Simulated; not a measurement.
# Ir2CB2Ce, PBE: a self-consistent calculation at fixed positions

Program: an electronic-structure code (development build), plane waves with its own PAW datasets. The cell is strained, with displaced atoms. It was generated, and needn't be a real material.

## Input

Lengths are in Å, energies in eV and positions fractional. Keys for the starting density, mixing and convergence are left out.

```yaml
crystal:
  lattice:
    - [0.041639, 3.811327, -0.036533]
    - [3.796052, 0.041639, -0.043165]
    - [1.97692, 1.975635, -5.107715]
  atoms:
    - { symbol: Ir, position: [0.749225, 0.215517, 0.51632] }
    - { symbol: Ir, position: [0.239483, 0.738488, 0.501286] }
    - { symbol: C, position: [0.997807, 0.012272, 0.983942] }
    - { symbol: B, position: [0.139284, 0.142316, 0.710344] }
    - { symbol: B, position: [0.839539, 0.871644, 0.297016] }
    - { symbol: Ce, position: [0.48683, 0.509414, 0.99641] }
kpoints:
  mp_grid: { grid: [5, 5, 4], shift: [0.0, 0.5, 0.0] }
magnetization:
  spin_polarized: false
scf:
  occupations: { method: fermi_dirac }
  lower_state_search: "off"
hamiltonian:
  pseudopotentials: { kind: paw }
  xc: pbe
basis:
  ecutwfc: 420
```

## Result

- Free energy: -31011.9809 eV per cell, -5168.6635 eV per atom (its zero depends on the PAW datasets)
- Energy extrapolated to zero smearing: -31011.9186 eV per cell
- Valence electrons: 56
- k-points at the start of the run: 51
- Spin: not polarised

Electrons near each atom are the smooth valence density's integral over a sphere (radii in Å: Ir 1.40, C 1.06, B 1.15, Ce 1.40). The spheres may overlap, only waves up to 11 Å⁻¹ are summed, and the values aren't ionic charges.

| Atom | Electrons |
|---|---|
| Ir 1 | 16.52 |
| Ir 2 | 16.49 |
| C 3 | 4.24 |
| B 4 | 3.94 |
| B 5 | 3.47 |
| Ce 6 | 9.40 |

Long-wave Fourier components of the smooth valence density, as its integral over the cell times exp(-iG·r), in electrons:

| h k l | d, Å | Re | Im |
|---|---|---|---|
| 0 0 1 | 5.066 | -17.4 | 2.10 |
| 1 0 1 | 3.589 | -2.75 | -0.15 |
| 0 1 1 | 3.580 | -1.80 | 0.13 |
| 1 0 0 | 3.544 | -0.30 | -0.31 |
| 0 1 0 | 3.528 | 0.89 | 0.26 |
| 1 1 1 | 2.718 | -9.47 | -2.01 |
| 1 -1 0 | 2.660 | -9.35 | 2.90 |
| 0 1 2 | 2.552 | -3.61 | 0.49 |
| 1 0 2 | 2.551 | -1.12 | -0.14 |
| 0 0 2 | 2.533 | 19.5 | -1.14 |
| 1 0 -1 | 2.504 | -2.75 | -0.55 |
| 0 1 -1 | 2.495 | -4.82 | -0.48 |
| 1 1 2 | 2.425 | 19.6 | 1.62 |
| 1 1 0 | 2.366 | 18.8 | 2.57 |

This state isn't known to be the ground state.
